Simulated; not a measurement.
# Ho2NbNiO5, a composed functional: a self-consistent calculation at fixed positions

Program: an electronic-structure code (development build), plane waves with its own PAW datasets. The cell is a known structure type with other elements put in, then strained and with its atoms displaced. It was generated, and needn't be a real material.

## Input

Lengths are in Å, energies in eV and positions fractional. Keys for the starting density, mixing and convergence are left out.

```yaml
crystal:
  lattice:
    - [0.007214, 5.435593, 0.024085]
    - [3.58594, 0.004725, 0.011898]
    - [1.778718, 2.696478, -5.349358]
  atoms:
    - { symbol: Ho, position: [0.205948, 0.694734, 0.591748] }
    - { symbol: Ho, position: [0.82886, 0.330044, 0.379906] }
    - { symbol: Nb, position: [0.525876, 0.475133, 0.994753] }
    - { symbol: Ni, position: [0.020813, 0.000778, 0.97425] }
    - { symbol: O, position: [0.41361, 0.167289, 0.652925] }
    - { symbol: O, position: [0.914067, 0.173719, 0.67158] }
    - { symbol: O, position: [0.632267, 0.820362, 0.283272] }
    - { symbol: O, position: [0.123689, 0.8413, 0.250507] }
    - { symbol: O, position: [0.96297, 0.554986, 0.998186] }
kpoints:
  mp_grid: { grid: [4, 5, 4], shift: [0.5, 0.0, 0.5] }
magnetization:
  spin_polarized: false
scf:
  occupations: { method: fermi_dirac, width: 0.0165 }
  lower_state_search: "off"
hamiltonian:
  pseudopotentials: { kind: paw }
  xc: { exchange: pbe, correlation: pbe }
basis:
  ecutwfc: 420
```

## Result

- Free energy: -35863.1225 eV per cell, -3984.7914 eV per atom (its zero depends on the PAW datasets)
- Energy extrapolated to zero smearing: -35863.1012 eV per cell
- Valence electrons: 103
- k-points at the start of the run: 40
- Spin: not polarised

Electrons near each atom are the smooth valence density's integral over a sphere (radii in Å: Ho 1.40, Nb 1.40, Ni 1.38, O 0.95). The spheres may overlap, only waves up to 11 Å⁻¹ are summed, and the values aren't ionic charges.

| Atom | Electrons |
|---|---|
| Ho 1 | 19.42 |
| Ho 2 | 19.73 |
| Nb 3 | 10.84 |
| Ni 4 | 19.16 |
| O 5 | 5.69 |
| O 6 | 5.73 |
| O 7 | 5.68 |
| O 8 | 5.68 |
| O 9 | 6.00 |

Long-wave Fourier components of the smooth valence density, as its integral over the cell times exp(-iG·r), in electrons:

| h k l | d, Å | Re | Im |
|---|---|---|---|
| 0 0 1 | 5.367 | -3.28 | -1.03 |
| 1 0 0 | 4.867 | 24.6 | -0.47 |
| 1 0 1 | 4.832 | 22.2 | 2.36 |
| 0 1 0 | 3.408 | -0.51 | 1.21 |
| 0 1 1 | 3.394 | 7.78 | 5.11 |
| 1 0 -1 | 3.001 | -11.4 | 2.59 |
| 1 1 1 | 2.997 | -9.75 | 3.69 |
| 1 -1 0 | 2.990 | -10.6 | -5.65 |
| 1 0 2 | 2.977 | -13.8 | 1.71 |
| 2 0 1 | 2.718 | 30.7 | -3.73 |
| 0 0 2 | 2.684 | 16.3 | -0.06 |
| 1 1 0 | 2.628 | 30.9 | -4.95 |
| 1 -1 1 | 2.612 | 32.6 | -3.55 |
| 1 -1 -1 | 2.611 | 34.0 | -9.68 |

This state isn't known to be the ground state.
